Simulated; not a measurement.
# N8H4P4, a composed functional: a self-consistent calculation at fixed positions

Program: an electronic-structure code (development build), plane waves with its own PAW datasets. The cell is a known structure type with other elements put in, at an estimated volume. It was generated, and needn't be a real material.

## Input

Lengths are in Å, energies in eV and positions fractional. Keys for the starting density, mixing and convergence are left out.

```yaml
crystal:
  lattice:
    - [4.958481, 0.0, 0.0]
    - [0.0, 5.725616, 0.0]
    - [0.0, 0.0, 4.656609]
  atoms:
    - { symbol: "N", position: [0.083, 0.125, 0.376] }
    - { symbol: "N", position: [0.917, 0.875, 0.876] }
    - { symbol: "N", position: [0.417, 0.625, 0.876] }
    - { symbol: "N", position: [0.583, 0.375, 0.376] }
    - { symbol: H, position: [0.083, 0.625, 0.0] }
    - { symbol: H, position: [0.917, 0.375, 0.5] }
    - { symbol: H, position: [0.417, 0.125, 0.5] }
    - { symbol: H, position: [0.583, 0.875, 0.0] }
    - { symbol: "N", position: [0.083, 0.625, 0.376] }
    - { symbol: "N", position: [0.917, 0.375, 0.876] }
    - { symbol: "N", position: [0.417, 0.125, 0.876] }
    - { symbol: "N", position: [0.583, 0.875, 0.376] }
    - { symbol: P, position: [0.083, 0.125, 0.0] }
    - { symbol: P, position: [0.917, 0.875, 0.5] }
    - { symbol: P, position: [0.417, 0.625, 0.5] }
    - { symbol: P, position: [0.583, 0.375, 0.0] }
kpoints:
  mp_grid: { grid: [4, 3, 4], shift: [0.5, 0.0, 0.0] }
magnetization:
  spin_polarized: false
scf:
  occupations: { method: fermi_dirac, width: 0.0922 }
  lower_state_search: "off"
hamiltonian:
  pseudopotentials: { kind: paw }
  xc:
    exchange: { pbe: { weight: 1.0, kappa: 0.454, mu: 0.2559 } }
    correlation: { pbe: { weight: 1.0, beta: 0.0524 } }
basis:
  ecutwfc: 420
```

## Result

- Free energy: -6168.8048 eV per cell, -385.5503 eV per atom (its zero depends on the PAW datasets)
- Energy extrapolated to zero smearing: -6168.8048 eV per cell
- Valence electrons: 64
- k-points at the start of the run: 12
- Spin: not polarised

Electrons near each atom are the smooth valence density's integral over a sphere (radii in Å: N 1.02, H 0.66, P 1.39). The spheres may overlap, only waves up to 11 Å⁻¹ are summed, and the values aren't ionic charges.

| Atom | Electrons |
|---|---|
| N 1 | 5.06 |
| N 2 | 5.06 |
| N 3 | 5.06 |
| N 4 | 5.06 |
| H 5 | 0.41 |
| H 6 | 0.41 |
| H 7 | 0.41 |
| H 8 | 0.41 |
| N 9 | 5.05 |
| N 10 | 5.05 |
| N 11 | 5.05 |
| N 12 | 5.05 |
| P 13 | 6.42 |
| P 14 | 6.42 |
| P 15 | 6.42 |
| P 16 | 6.42 |

Long-wave Fourier components of the smooth valence density, as the integral over the cell of the density times exp(-iG·r), in electrons:

| h k l | d, Å | Re | Im |
|---|---|---|---|
| 1 1 0 | 3.748 | 4.02 | 0.00 |
| 1 -1 0 | 3.748 | 4.02 | 0.00 |
| 0 1 1 | 3.613 | 0.01 | -4.37 |
| 0 1 -1 | 3.613 | -0.01 | -4.37 |
| 1 1 1 | 2.920 | -0.09 | -1.36 |
| 1 1 -1 | 2.920 | 0.09 | -1.36 |
| 1 -1 1 | 2.920 | -0.09 | -1.36 |
| 1 -1 -1 | 2.920 | 0.09 | -1.36 |
| 1 2 0 | 2.479 | -14.2 | 0.00 |
| 1 -2 0 | 2.479 | 14.2 | 0.00 |
| 2 0 0 | 2.479 | 14.4 | 0.00 |
| 0 0 2 | 2.328 | 4.80 | 21.3 |
| 2 1 0 | 2.275 | -0.57 | 0.00 |
| 2 -1 0 | 2.275 | 0.57 | 0.00 |

This state isn't known to be the ground state.
